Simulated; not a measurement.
# Ge2Fe2O6, PBE +U: a self-consistent calculation at fixed positions

Program: an electronic-structure code (development build), plane waves with its own PAW datasets. The cell is a known structure type with other elements put in, then strained and with its atoms displaced. It was generated, and needn't be a real material.

## Input

Lengths are in Å, energies in eV and positions fractional. Keys for the starting density, mixing and convergence are left out.

```yaml
crystal:
  lattice:
    - [3.196554, -0.006545, -0.036161]
    - [-1.603945, 2.71985, 0.028014]
    - [-0.132328, 0.041974, 11.798648]
  atoms:
    - { symbol: Ge, position: [0.004889, 0.986633, 0.994428] }
    - { symbol: Ge, position: [0.986835, 0.997832, 0.5048] }
    - { symbol: Fe, position: [0.648159, 0.329642, 0.245363] }
    - { symbol: Fe, position: [0.306987, 0.654069, 0.748344] }
    - { symbol: O, position: [0.64415, 0.317995, 0.083297] }
    - { symbol: O, position: [0.351264, 0.68314, 0.583014] }
    - { symbol: O, position: [0.694823, 0.305319, 0.414923] }
    - { symbol: O, position: [0.305313, 0.640121, 0.908965] }
    - { symbol: O, position: [0.011826, 0.983932, 0.255028] }
    - { symbol: O, position: [0.988124, 0.009789, 0.755485] }
kpoints:
  mp_grid: { grid: [7, 7, 2], shift: [0.0, 0.5, 0.0] }
magnetization:
  spin_polarized: true
scf:
  occupations: { method: fermi_dirac }
hamiltonian:
  pseudopotentials: { kind: paw }
  xc: pbe
  hubbard:
    projectors: all-electron-ortho-atomic
    sites: [{ species: Fe, l: d, u_eff: 1.87 }]
basis:
  ecutwfc: 420
```

## Result

- Free energy: -20948.3653 eV per cell, -2094.8365 eV per atom (its zero depends on the PAW datasets)
- Energy extrapolated to zero smearing: -20948.3021 eV per cell
- Valence electrons: 96
- k-points at the start of the run: 50
- Spin: collinear
- Total spin moment of the cell: about 6.4 μB

Electrons near each atom are the smooth valence density's integral over a sphere (radii in Å: Ge 1.40, Fe 1.40, O 0.95). The spheres may overlap, only waves up to 11 Å⁻¹ are summed, and the values aren't ionic charges. The spin moments are the program's own, from other spheres that don't overlap.

| Atom | Electrons | Spin moment, μB |
|---|---|---|
| Ge 1 | 13.18 | -0.06 |
| Ge 2 | 13.30 | -0.04 |
| Fe 3 | 16.85 | 3.24 |
| Fe 4 | 17.01 | 2.05 |
| O 5 | 5.72 | -0.01 |
| O 6 | 5.73 | -0.04 |
| O 7 | 5.69 | 0.01 |
| O 8 | 5.72 | -0.08 |
| O 9 | 5.87 | 0.30 |
| O 10 | 5.83 | 0.13 |

Long-wave Fourier components of the smooth valence density, as its integral over the cell times exp(-iG·r), in electrons:

| h k l | d, Å | Re | Im |
|---|---|---|---|
| 0 0 1 | 11.796 | 0.19 | 1.07 |
| 0 0 2 | 5.898 | -4.73 | 0.07 |
| 0 0 3 | 3.932 | -1.35 | 1.94 |
| 0 0 4 | 2.949 | 40.2 | 0.20 |
| 1 -1 0 | 2.760 | 6.52 | -0.67 |
| 1 0 0 | 2.750 | 8.55 | -1.07 |
| 0 1 0 | 2.716 | 7.76 | -0.13 |
| 1 -1 -1 | 2.701 | 27.6 | -2.31 |
| 1 0 -1 | 2.687 | -25.3 | -4.66 |
| 1 -1 1 | 2.673 | -25.3 | -3.59 |
| 1 0 1 | 2.669 | 24.8 | 1.64 |
| 0 1 1 | 2.651 | -25.7 | -1.36 |
| 0 1 -1 | 2.643 | 23.5 | 0.85 |
| 1 -1 -2 | 2.522 | 16.4 | 1.06 |

This state isn't known to be the ground state.
